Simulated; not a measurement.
# RbZn4As3, PBE: a self-consistent calculation at fixed positions

Program: an electronic-structure code (development build), plane waves with its own PAW datasets. The cell is disordered. It was generated, and needn't be a real material.

## Input

Lengths are in Å, energies in eV and positions fractional. Keys for the starting density, mixing and convergence are left out.

```yaml
crystal:
  lattice:
    - [5.623199, -0.190386, 0.890191]
    - [0.10802, 5.414661, 0.412665]
    - [-1.007224, 0.066911, 6.428073]
  atoms:
    - { symbol: Rb, position: [0.528757, 0.990273, 0.869007] }
    - { symbol: Zn, position: [0.060176, 0.180605, 0.558431] }
    - { symbol: Zn, position: [0.656802, 0.521242, 0.572803] }
    - { symbol: Zn, position: [0.112446, 0.671213, 0.626296] }
    - { symbol: Zn, position: [0.948883, 0.901203, 0.238434] }
    - { symbol: As, position: [0.294092, 0.557568, 0.21297] }
    - { symbol: As, position: [0.512996, 0.137752, 0.358764] }
    - { symbol: As, position: [0.028494, 0.303528, 0.956399] }
kpoints:
  mp_grid: { grid: [3, 4, 3], shift: [0.0, 0.5, 0.5] }
magnetization:
  spin_polarized: false
scf:
  occupations: { method: fermi_dirac }
  lower_state_search: "off"
hamiltonian:
  pseudopotentials: { kind: paw }
  xc: pbe
basis:
  ecutwfc: 420
```

## Result

- Free energy: -31110.2358 eV per cell, -3888.7795 eV per atom (its zero depends on the PAW datasets)
- Energy extrapolated to zero smearing: -31110.1691 eV per cell
- Valence electrons: 102
- k-points at the start of the run: 18
- Spin: not polarised

Electrons near each atom are the smooth valence density's integral over a sphere (radii in Å: Rb 1.40, Zn 1.40, As 1.40). The spheres may overlap, only waves up to 11 Å⁻¹ are summed, and the values aren't ionic charges.

| Atom | Electrons |
|---|---|
| Rb 1 | 7.50 |
| Zn 2 | 11.02 |
| Zn 3 | 10.95 |
| Zn 4 | 11.00 |
| Zn 5 | 10.97 |
| As 6 | 13.78 |
| As 7 | 13.78 |
| As 8 | 13.80 |

Long-wave Fourier components of the smooth valence density, as its integral over the cell times exp(-iG·r), in electrons:

| h k l | d, Å | Re | Im |
|---|---|---|---|
| 0 0 1 | 6.485 | -14.2 | -9.02 |
| 1 0 0 | 5.696 | 11.6 | -11.3 |
| 0 1 0 | 5.413 | -3.66 | -9.99 |
| 0 1 1 | 4.335 | 3.33 | -8.51 |
| 1 0 1 | 4.283 | 0.77 | 4.56 |
| 1 0 -1 | 4.277 | 11.5 | -12.3 |
| 0 1 -1 | 3.997 | -0.77 | 3.53 |
| 1 -1 0 | 3.928 | -3.04 | 9.20 |
| 1 1 0 | 3.920 | 1.26 | 8.17 |
| 1 -1 -1 | 3.450 | -6.42 | 27.5 |
| 1 1 1 | 3.449 | 17.4 | -10.9 |
| 1 -1 1 | 3.275 | -3.67 | 14.0 |
| 1 1 -1 | 3.268 | -32.1 | 5.87 |
| 0 0 2 | 3.242 | 0.27 | -7.28 |

This state isn't known to be the ground state.
